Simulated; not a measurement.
# Rh4Ge4Lu4, PBE: a self-consistent calculation at fixed positions

Program: an electronic-structure code (development build), plane waves with its own PAW datasets. The cell is a crystal's, with a point defect. It was generated, and needn't be a real material.

## Input

Lengths are in Å, energies in eV and positions fractional. Keys for the starting density, mixing and convergence are left out.

```yaml
crystal:
  lattice:
    - [6.8541, 0.022948, -0.011833]
    - [0.014363, 4.272983, -0.00566]
    - [-0.013163, -0.010059, 7.619404]
  atoms:
    - { symbol: Rh, position: [0.768339, 0.221662, 0.630337] }
    - { symbol: Ge, position: [0.689856, 0.765238, 0.125238] }
    - { symbol: Ge, position: [0.309998, 0.245233, 0.883438] }
    - { symbol: Ge, position: [0.218251, 0.775013, 0.393601] }
    - { symbol: Rh, position: [0.157982, 0.219493, 0.570391] }
    - { symbol: Ge, position: [0.367896, 0.740169, 0.061409] }
    - { symbol: Rh, position: [0.686916, 0.257361, 0.901223] }
    - { symbol: Rh, position: [0.837594, 0.763393, 0.445778] }
    - { symbol: Lu, position: [0.500339, 0.256717, 0.277883] }
    - { symbol: Lu, position: [0.032981, 0.776921, 0.824159] }
    - { symbol: Lu, position: [0.941384, 0.227037, 0.198821] }
    - { symbol: Lu, position: [0.492574, 0.748113, 0.698801] }
kpoints:
  mp_grid: { grid: [3, 4, 3], shift: [0.0, 0.0, 0.5] }
magnetization:
  spin_polarized: false
scf:
  occupations: { method: fermi_dirac }
  lower_state_search: "off"
hamiltonian:
  pseudopotentials: { kind: paw }
  xc: pbe
basis:
  ecutwfc: 420
```

## Result

- Free energy: -101725.7212 eV per cell, -8477.1434 eV per atom (its zero depends on the PAW datasets)
- Energy extrapolated to zero smearing: -101725.5897 eV per cell
- Valence electrons: 224
- k-points at the start of the run: 19
- Spin: not polarised

Electrons near each atom are the smooth valence density's integral over a sphere (radii in Å: Rh 1.40, Ge 1.40, Lu 1.40). The spheres may overlap, only waves up to 11 Å⁻¹ are summed, and the values aren't ionic charges.

| Atom | Electrons |
|---|---|
| Rh 1 | 16.69 |
| Ge 2 | 13.41 |
| Ge 3 | 13.26 |
| Ge 4 | 13.14 |
| Rh 5 | 16.31 |
| Ge 6 | 13.35 |
| Rh 7 | 16.70 |
| Rh 8 | 16.32 |
| Lu 9 | 23.01 |
| Lu 10 | 22.91 |
| Lu 11 | 22.98 |
| Lu 12 | 22.99 |

Long-wave Fourier components of the smooth valence density, as the integral over the cell of the density times exp(-iG·r), in electrons:

| h k l | d, Å | Re | Im |
|---|---|---|---|
| 0 0 1 | 7.619 | 0.05 | 6.49 |
| 1 0 0 | 6.854 | -5.26 | 10.3 |
| 1 0 -1 | 5.104 | -17.6 | 0.65 |
| 1 0 1 | 5.087 | -1.18 | 2.94 |
| 0 1 0 | 4.273 | 13.2 | -3.84 |
| 0 0 2 | 3.810 | -28.3 | -0.55 |
| 0 1 -1 | 3.731 | 17.2 | -3.00 |
| 0 1 1 | 3.723 | -24.4 | 0.03 |
| 1 1 0 | 3.637 | 22.0 | -0.79 |
| 1 -1 0 | 3.615 | -3.36 | 1.56 |
| 2 0 0 | 3.427 | 11.6 | 6.87 |
| 1 0 -2 | 3.335 | -7.82 | -15.9 |
| 1 0 2 | 3.325 | 27.3 | 2.01 |
| 1 1 -1 | 3.287 | 6.45 | -0.23 |

This state isn't known to be the ground state.
